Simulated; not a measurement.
# Ag2Ir2, PBEsol: a self-consistent calculation at fixed positions

Program: an electronic-structure code (development build), plane waves with its own PAW datasets. The cell is a known structure type with other elements put in, then strained and with its atoms displaced. It was generated, and needn't be a real material.

## Input

Lengths are in Å, energies in eV and positions fractional. Keys for the starting density, mixing and convergence are left out.

```yaml
crystal:
  lattice:
    - [3.628062, -0.003326, 0.004942]
    - [-1.816912, 3.171853, -0.02113]
    - [0.006888, -0.030034, 5.066538]
  atoms:
    - { symbol: Ag, position: [0.339178, 0.683032, 0.257074] }
    - { symbol: Ag, position: [0.677738, 0.325072, 0.717454] }
    - { symbol: Ir, position: [0.991412, 0.975941, 0.98586], spin: 1, spin_axis: [0.30514, -0.77214, 0.55739] }
    - { symbol: Ir, position: [0.013977, 0.002763, 0.52101], spin: 1, spin_axis: [0.88826, 0.0266, -0.45856] }
kpoints:
  mp_grid: { grid: [6, 6, 4], shift: [0.5, 0.0, 0.5] }
magnetization:
  noncollinear: true
  spin_orbit: false
scf:
  occupations: { method: gaussian, width: 0.0472 }
hamiltonian:
  pseudopotentials: { kind: paw }
  xc: pbesol
basis:
  ecutwfc: 420
```

## Result

- Free energy: -38634.8952 eV per cell, -9658.7238 eV per atom (its zero depends on the PAW datasets)
- Energy extrapolated to zero smearing: -38634.8908 eV per cell
- Valence electrons: 72
- k-points at the start of the run: 72
- Spin: spinor wavefunctions, with every site's spin moment under 0.01 μB

Electrons near each atom are the smooth valence density's integral over a sphere (radii in Å: Ag 1.40, Ir 1.40). The spheres may overlap, only waves up to 11 Å⁻¹ are summed, and the values aren't ionic charges.

| Atom | Electrons |
|---|---|
| Ag 1 | 18.75 |
| Ag 2 | 19.12 |
| Ir 3 | 16.49 |
| Ir 4 | 16.84 |

Long-wave Fourier components of the smooth valence density, as its integral over the cell times exp(-iG·r), in electrons:

| h k l | d, Å | Re | Im |
|---|---|---|---|
| 0 0 1 | 5.066 | -3.93 | 2.73 |
| 0 1 0 | 3.170 | 9.55 | 1.69 |
| 1 -1 0 | 3.151 | 5.70 | -1.33 |
| 1 0 0 | 3.147 | 8.14 | 0.32 |
| 0 1 -1 | 2.702 | -19.2 | 1.56 |
| 1 -1 1 | 2.686 | 20.3 | 2.80 |
| 1 0 -1 | 2.677 | 21.0 | -3.55 |
| 0 1 1 | 2.673 | 21.5 | 4.60 |
| 1 0 1 | 2.669 | -18.3 | 2.70 |
| 1 -1 -1 | 2.666 | -16.8 | -0.39 |
| 0 0 2 | 2.533 | -4.76 | -4.07 |
| 0 1 -2 | 1.990 | 21.5 | -0.71 |
| 1 -1 2 | 1.982 | 16.7 | -0.62 |
| 1 0 -2 | 1.977 | 15.1 | -0.58 |

This state isn't known to be the ground state.
